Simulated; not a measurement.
# Sr2Pd4P8, r2SCAN: a self-consistent calculation at fixed positions

Program: an electronic-structure code (development build), plane waves with its own PAW datasets. The cell is a known structure type with other elements put in, at an estimated volume. It was generated, and needn't be a real material.

## Input

Lengths are in Å, energies in eV and positions fractional. Keys for the starting density, mixing and convergence are left out.

```yaml
crystal:
  lattice:
    - [-5.261936, 0.0, 0.0]
    - [2.630968, 0.0, 9.604948]
    - [2.630968, 4.843538, 0.0]
  atoms:
    - { symbol: Sr, position: [0.625, 0.25, 0.25] }
    - { symbol: Sr, position: [0.375, 0.75, 0.75] }
    - { symbol: Pd, position: [0.00541, 0.01082, 0.25] }
    - { symbol: Pd, position: [0.24459, 0.48918, 0.25] }
    - { symbol: Pd, position: [0.99459, 0.98918, 0.75] }
    - { symbol: Pd, position: [0.75541, 0.51082, 0.75] }
    - { symbol: P, position: [0.32329, 0.13734, 0.63626] }
    - { symbol: P, position: [0.81405, 0.13734, 0.86374] }
    - { symbol: P, position: [0.04969, 0.36266, 0.86374] }
    - { symbol: P, position: [0.31297, 0.36266, 0.63626] }
    - { symbol: P, position: [0.67671, 0.86266, 0.36374] }
    - { symbol: P, position: [0.18595, 0.86266, 0.13626] }
    - { symbol: P, position: [0.95031, 0.63734, 0.13626] }
    - { symbol: P, position: [0.68703, 0.63734, 0.36374] }
kpoints:
  mp_grid: { grid: [4, 2, 4], shift: [0.0, 0.5, 0.0] }
magnetization:
  spin_polarized: false
scf:
  occupations: { method: fermi_dirac }
  lower_state_search: "off"
hamiltonian:
  pseudopotentials: { kind: paw }
  xc: r2scan
basis:
  ecutwfc: 500
```

## Result

- Free energy: -41134.8797 eV per cell, -2938.2057 eV per atom (its zero depends on the PAW datasets)
- Energy extrapolated to zero smearing: -41134.8094 eV per cell
- Valence electrons: 132
- k-points at the start of the run: 10
- Spin: not polarised

Electrons near each atom are the smooth valence density's integral over a sphere (radii in Å: Sr 1.40, Pd 1.40, P 1.39). The spheres may overlap, only waves up to 11 Å⁻¹ are summed, and the values aren't ionic charges.

| Atom | Electrons |
|---|---|
| Sr 1 | 8.06 |
| Sr 2 | 8.06 |
| Pd 3 | 17.98 |
| Pd 4 | 17.98 |
| Pd 5 | 17.98 |
| Pd 6 | 17.98 |
| P 7 | 5.14 |
| P 8 | 5.14 |
| P 9 | 5.14 |
| P 10 | 5.14 |
| P 11 | 5.14 |
| P 12 | 5.14 |
| P 13 | 5.14 |
| P 14 | 5.14 |

Long-wave Fourier components of the smooth valence density, as its integral over the cell times exp(-iG·r), in electrons:

| h k l | d, Å | Re | Im |
|---|---|---|---|
| 0 2 0 | 4.803 | 41.3 | 0.00 |
| 1 0 0 | 4.495 | 24.1 | 0.00 |
| 1 0 -1 | 4.495 | 24.1 | 0.00 |
| 1 -1 0 | 4.495 | 24.1 | 0.00 |
| 1 -1 -1 | 4.495 | -24.1 | 0.00 |
| 0 1 1 | 4.325 | -2.90 | 0.00 |
| 0 1 -1 | 4.325 | 2.90 | 0.00 |
| 1 1 0 | 3.749 | 25.4 | 0.00 |
| 1 1 -1 | 3.749 | -25.4 | 0.00 |
| 1 -2 0 | 3.749 | 25.4 | 0.00 |
| 1 -2 -1 | 3.749 | 25.4 | 0.00 |
| 1 2 0 | 2.955 | 36.9 | 0.00 |
| 1 2 -1 | 2.955 | 36.9 | 0.00 |
| 1 -3 0 | 2.955 | 36.9 | 0.00 |

This state isn't known to be the ground state.
